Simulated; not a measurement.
# O6Ba2YRu, r2SCAN +U: a self-consistent calculation at fixed positions

Program: an electronic-structure code (development build), plane waves with its own PAW datasets. The cell matches entry 1529601 of the Crystallography Open Database, at 1.038 times its volume per atom.

## Input

Lengths are in Å, energies in eV and positions fractional. Keys for the starting density, mixing and convergence are left out.

```yaml
crystal:
  lattice:
    - [0.0, 4.221234, 4.221234]
    - [4.221234, 0.0, 4.221234]
    - [4.221234, 4.221234, 0.0]
  atoms:
    - { symbol: O, position: [0.7343, 0.2657, 0.2657] }
    - { symbol: O, position: [0.2657, 0.7343, 0.2657] }
    - { symbol: O, position: [0.2657, 0.7343, 0.7343] }
    - { symbol: O, position: [0.7343, 0.2657, 0.7343] }
    - { symbol: O, position: [0.2657, 0.2657, 0.7343] }
    - { symbol: O, position: [0.7343, 0.7343, 0.2657] }
    - { symbol: Ba, position: [0.25, 0.25, 0.25] }
    - { symbol: Ba, position: [0.75, 0.75, 0.75] }
    - { symbol: "Y", position: [0.0, 0.0, 0.0] }
    - { symbol: Ru, position: [0.5, 0.5, 0.5] }
kpoints:
  mp_grid: { grid: [4, 4, 4], shift: [0.0, 0.0, 0.0] }
magnetization:
  spin_polarized: true
scf:
  occupations: { method: cold, width: 0.0408 }
hamiltonian:
  pseudopotentials: { kind: paw }
  xc: r2scan
  hubbard:
    projectors: all-electron-ortho-atomic
    sites: [{ species: Ru, l: d, u_eff: 1.16 }]
    double_counting: amf
basis:
  ecutwfc: 500
```

## Result

- Free energy: -25102.8495 eV per cell, -2510.2849 eV per atom (its zero depends on the PAW datasets)
- Energy extrapolated to zero smearing: -25102.8495 eV per cell
- Valence electrons: 83
- k-points at the start of the run: 8
- Spin: collinear
- Total spin moment of the cell: about 3.0 μB

Electrons near each atom are the smooth valence density's integral over a sphere (radii in Å: O 0.95, Ba 1.40, Y 1.40, Ru 1.40). The spheres may overlap, only waves up to 11 Å⁻¹ are summed, and the values aren't ionic charges. The spin moments are the program's own, from other spheres that don't overlap.

| Atom | Electrons | Spin moment, μB |
|---|---|---|
| O 1 | 5.71 | 0.12 |
| O 2 | 5.71 | 0.12 |
| O 3 | 5.71 | 0.12 |
| O 4 | 5.71 | 0.12 |
| O 5 | 5.71 | 0.12 |
| O 6 | 5.71 | 0.12 |
| Ba 7 | 7.34 | 0.01 |
| Ba 8 | 7.34 | 0.01 |
| Y 9 | 9.09 | 0.00 |
| Ru 10 | 15.60 | 1.58 |

Eigenvalues of the Hubbard occupation matrices (spin up; spin down):

- Ru 10 4d: 0.49 0.49 0.98 0.98 0.98; 0.36 0.36 0.36 0.47 0.47

Long-wave Fourier components of the smooth valence density, as its integral over the cell times exp(-iG·r), in electrons:

| h k l | d, Å | Re | Im |
|---|---|---|---|
| 0 0 1 | 4.874 | -8.05 | 0.00 |
| 0 1 0 | 4.874 | -8.05 | 0.00 |
| 1 0 0 | 4.874 | -8.05 | 0.00 |
| 1 1 1 | 4.874 | -8.05 | 0.00 |
| 0 1 1 | 4.221 | 18.8 | 0.00 |
| 1 0 1 | 4.221 | 18.8 | 0.00 |
| 1 1 0 | 4.221 | 18.8 | 0.00 |
| 1 2 1 | 2.985 | 12.5 | 0.00 |
| 1 -1 0 | 2.985 | 12.5 | 0.00 |
| 2 1 1 | 2.985 | 12.5 | 0.00 |
| 0 1 -1 | 2.985 | 12.5 | 0.00 |
| 1 0 -1 | 2.985 | 12.5 | 0.00 |
| 1 1 2 | 2.985 | 12.5 | 0.00 |
| 0 2 1 | 2.546 | -2.88 | 0.00 |

This state isn't known to be the ground state.
